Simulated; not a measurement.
# Pr2B2Rh6, r2SCAN: a self-consistent calculation at fixed positions

Program: an electronic-structure code (development build), plane waves with its own PAW datasets. The cell is a slab in vacuum. It was generated, and needn't be a real material.

## Input

Lengths are in Å, energies in eV and positions fractional. Keys for the starting density, mixing and convergence are left out.

```yaml
crystal:
  lattice:
    - [3.950041, 0.0, 0.0]
    - [-0.200735, 4.171187, 0.0]
    - [0.0, 0.0, 15.492288]
  atoms:
    - { symbol: Pr, position: [0.021035, 0.016746, 0.066163] }
    - { symbol: Pr, position: [0.009077, 0.037305, 0.34224] }
    - { symbol: B, position: [0.511515, 0.498756, 0.201944] }
    - { symbol: B, position: [0.486549, 0.532598, 0.486198] }
    - { symbol: Rh, position: [0.477136, 0.483895, 0.060402] }
    - { symbol: Rh, position: [0.513273, 0.503624, 0.347429] }
    - { symbol: Rh, position: [0.978945, 0.547252, 0.201156] }
    - { symbol: Rh, position: [0.954938, 0.529031, 0.487759] }
    - { symbol: Rh, position: [0.468144, 0.002527, 0.215579] }
    - { symbol: Rh, position: [0.525476, 0.044406, 0.477907] }
kpoints:
  mp_grid: { grid: [5, 4, 1], shift: [0.5, 0.0, 0.0] }
magnetization:
  spin_polarized: false
scf:
  occupations: { method: gaussian, width: 0.1192 }
  lower_state_search: standard
hamiltonian:
  pseudopotentials: { kind: paw }
  xc: r2scan
basis:
  ecutwfc: 500
```

## Result

- Free energy: -52701.7699 eV per cell, -5270.1770 eV per atom (its zero depends on the PAW datasets)
- Energy extrapolated to zero smearing: -52701.6872 eV per cell
- Valence electrons: 134
- k-points at the start of the run: 11
- Spin: not polarised

Electrons near each atom are the smooth valence density's integral over a sphere (radii in Å: Pr 1.40, B 1.15, Rh 1.40). The spheres may overlap, only waves up to 11 Å⁻¹ are summed, and the values aren't ionic charges.

| Atom | Electrons |
|---|---|
| Pr 1 | 10.54 |
| Pr 2 | 10.65 |
| B 3 | 3.54 |
| B 4 | 3.47 |
| Rh 5 | 16.36 |
| Rh 6 | 16.53 |
| Rh 7 | 16.79 |
| Rh 8 | 16.60 |
| Rh 9 | 16.66 |
| Rh 10 | 16.47 |

Long-wave Fourier components of the smooth valence density, as the integral over the cell of the density times exp(-iG·r), in electrons:

| h k l | d, Å | Re | Im |
|---|---|---|---|
| 0 0 1 | 15.492 | -16.1 | -74.1 |
| 0 0 2 | 7.746 | 13.1 | -4.10 |
| 0 0 3 | 5.164 | -19.2 | -15.6 |
| 0 1 0 | 4.171 | -14.3 | -0.99 |
| 0 1 1 | 4.028 | -0.07 | 7.07 |
| 0 1 -1 | 4.028 | -2.09 | -5.52 |
| 1 0 0 | 3.946 | -14.4 | 2.57 |
| 0 0 4 | 3.873 | 22.9 | 0.72 |
| 1 0 1 | 3.823 | 0.10 | 0.20 |
| 1 0 -1 | 3.823 | 1.60 | -17.0 |
| 0 1 2 | 3.673 | -2.88 | -2.69 |
| 0 1 -2 | 3.673 | -7.63 | -5.99 |
| 1 0 2 | 3.516 | -5.66 | -0.87 |
| 1 0 -2 | 3.516 | 1.37 | 8.40 |

This state isn't known to be the ground state. Spin polarisation was switched off, and a magnetic state may lie much lower.
